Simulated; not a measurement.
# ErAg2, PBE0: a self-consistent calculation at fixed positions

Program: an electronic-structure code (development build), plane waves with its own PAW datasets. The cell matches entry 1509791 of the Crystallography Open Database, at 1.006 times its volume per atom.

## Input

Lengths are in Å, energies in eV and positions fractional. Keys for the starting density, mixing and convergence are left out.

```yaml
crystal:
  lattice:
    - [-1.8377794, 1.8377794, 4.58893716]
    - [1.8377794, -1.8377794, 4.58893716]
    - [1.8377794, 1.8377794, -4.58893716]
  atoms:
    - { symbol: Er, position: [0.0, 0.0, 0.0], spin: 2.1 }
    - { symbol: Ag, position: [0.333, 0.333, 0.0] }
    - { symbol: Ag, position: [0.667, 0.667, 0.0] }
  symmetry: { detect: false, time_reversal: true }
kpoints:
  mp_grid: { grid: [3, 3, 4], shift: [0, 0, 0] }
magnetization:
  spin_polarized: true
scf:
  occupations: { method: fermi_dirac }
hamiltonian:
  pseudopotentials: { kind: paw }
  xc: pbe0
basis:
  ecutwfc: 420
```

## Result

The hybrid ran on the mesh above. Its free energy and density were then corrected to a 5×5×7 mesh, by adding the change that a PBE run showed between the two meshes.

- Free energy: -27272.6046 eV per cell, -9090.8682 eV per atom (its zero depends on the PAW datasets)
- Valence electrons: 60
- k-points at the start of the run: 19
- Spin: collinear
- Total spin moment of the cell: about 3.1 μB

Electrons near each atom are the smooth valence density's integral over a sphere (radii in Å: Er 1.40, Ag 1.40). The spheres may overlap, only waves up to 11 Å⁻¹ are summed, and the values aren't ionic charges. The spin moments are the program's own, from other spheres that don't overlap.

| Atom | Electrons | Spin moment, μB |
|---|---|---|
| Er 1 | 19.76 | 3.03 |
| Ag 2 | 18.16 | 0.00 |
| Ag 3 | 18.16 | 0.00 |

Long-wave Fourier components of the smooth valence density, as its integral over the cell times exp(-iG·r), in electrons:

| h k l | d, Å | Re | Im |
|---|---|---|---|
| 1 1 -1 | 4.589 | 1.84 | 0.00 |
| 0 1 0 | 3.412 | 1.69 | 0.00 |
| 0 1 -1 | 3.412 | 1.68 | 0.00 |
| 1 0 0 | 3.412 | 1.69 | 0.00 |
| 1 0 -1 | 3.412 | 1.69 | 0.00 |
| 1 -1 0 | 2.599 | 35.3 | 0.00 |
| 0 0 1 | 2.599 | 35.3 | 0.00 |
| 1 2 -2 | 2.351 | 32.1 | 0.00 |
| 1 2 -1 | 2.351 | 32.1 | 0.00 |
| 2 1 -1 | 2.351 | 32.1 | 0.00 |
| 2 1 -2 | 2.351 | 32.1 | 0.00 |
| 2 2 -2 | 2.295 | 1.88 | 0.00 |
| 0 2 -1 | 2.261 | 1.78 | 0.00 |
| 1 1 0 | 2.261 | 1.79 | 0.00 |

This state isn't known to be the ground state. A hybrid can settle in a wrong state on a partly filled d or f shell, so these values are doubtful.
